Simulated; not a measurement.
# Co5Tb, PBE: a self-consistent calculation at fixed positions

Program: an electronic-structure code (development build), plane waves with its own PAW datasets. The cell is a known structure type with other elements put in, then strained and with its atoms displaced. It was generated, and needn't be a real material.

## Input

Lengths are in Å, energies in eV and positions fractional. Keys for the starting density, mixing and convergence are left out.

```yaml
crystal:
  lattice:
    - [2.494281, 4.390921, -0.002289]
    - [-2.525468, 4.408927, 0.002319]
    - [-0.003689, 1.4e-05, 4.049857]
  atoms:
    - { symbol: Co, position: [0.447956, 0.488234, 0.544718] }
    - { symbol: Co, position: [0.552341, 0.987838, 0.499094] }
    - { symbol: Co, position: [0.984378, 0.518674, 0.414473] }
    - { symbol: Co, position: [0.241786, 0.430225, 0.01433] }
    - { symbol: Co, position: [0.618247, 0.694382, 0.039796] }
    - { symbol: Tb, position: [0.023836, 0.081235, 0.021931] }
kpoints:
  mp_grid: { grid: [4, 4, 5], shift: [0.5, 0.0, 0.0] }
magnetization:
  spin_polarized: false
scf:
  occupations: { method: fermi_dirac }
  lower_state_search: "off"
hamiltonian:
  pseudopotentials: { kind: paw }
  xc: pbe
basis:
  ecutwfc: 420
```

## Result

- Free energy: -35566.7994 eV per cell, -5927.7999 eV per atom (its zero depends on the PAW datasets)
- Energy extrapolated to zero smearing: -35566.2228 eV per cell
- Valence electrons: 104
- k-points at the start of the run: 40
- Spin: not polarised

Electrons near each atom are the smooth valence density's integral over a sphere (radii in Å: Co 1.39, Tb 1.40). The spheres may overlap, only waves up to 11 Å⁻¹ are summed, and the values aren't ionic charges.

| Atom | Electrons |
|---|---|
| Co 1 | 16.75 |
| Co 2 | 16.66 |
| Co 3 | 17.32 |
| Co 4 | 17.20 |
| Co 5 | 16.86 |
| Tb 6 | 17.03 |

Long-wave Fourier components of the smooth valence density, as its integral over the cell times exp(-iG·r), in electrons:

| h k l | d, Å | Re | Im |
|---|---|---|---|
| 1 1 0 | 4.400 | -16.3 | 0.02 |
| 0 1 0 | 4.374 | -20.0 | 2.11 |
| 1 0 0 | 4.347 | -8.66 | -5.43 |
| 0 0 1 | 4.050 | 1.82 | -10.2 |
| 1 1 -1 | 2.980 | 14.4 | -25.5 |
| 1 1 1 | 2.980 | 6.21 | -5.11 |
| 0 1 1 | 2.974 | 7.37 | 2.74 |
| 0 1 -1 | 2.969 | 2.02 | -4.37 |
| 1 0 -1 | 2.966 | 13.0 | 1.76 |
| 1 0 1 | 2.961 | 18.0 | -16.1 |
| 1 2 0 | 2.540 | 14.3 | -21.4 |
| 2 1 0 | 2.525 | 16.6 | -11.3 |
| 1 -1 0 | 2.510 | 13.0 | 24.1 |
| 2 2 0 | 2.200 | 15.6 | -7.53 |

This state isn't known to be the ground state.
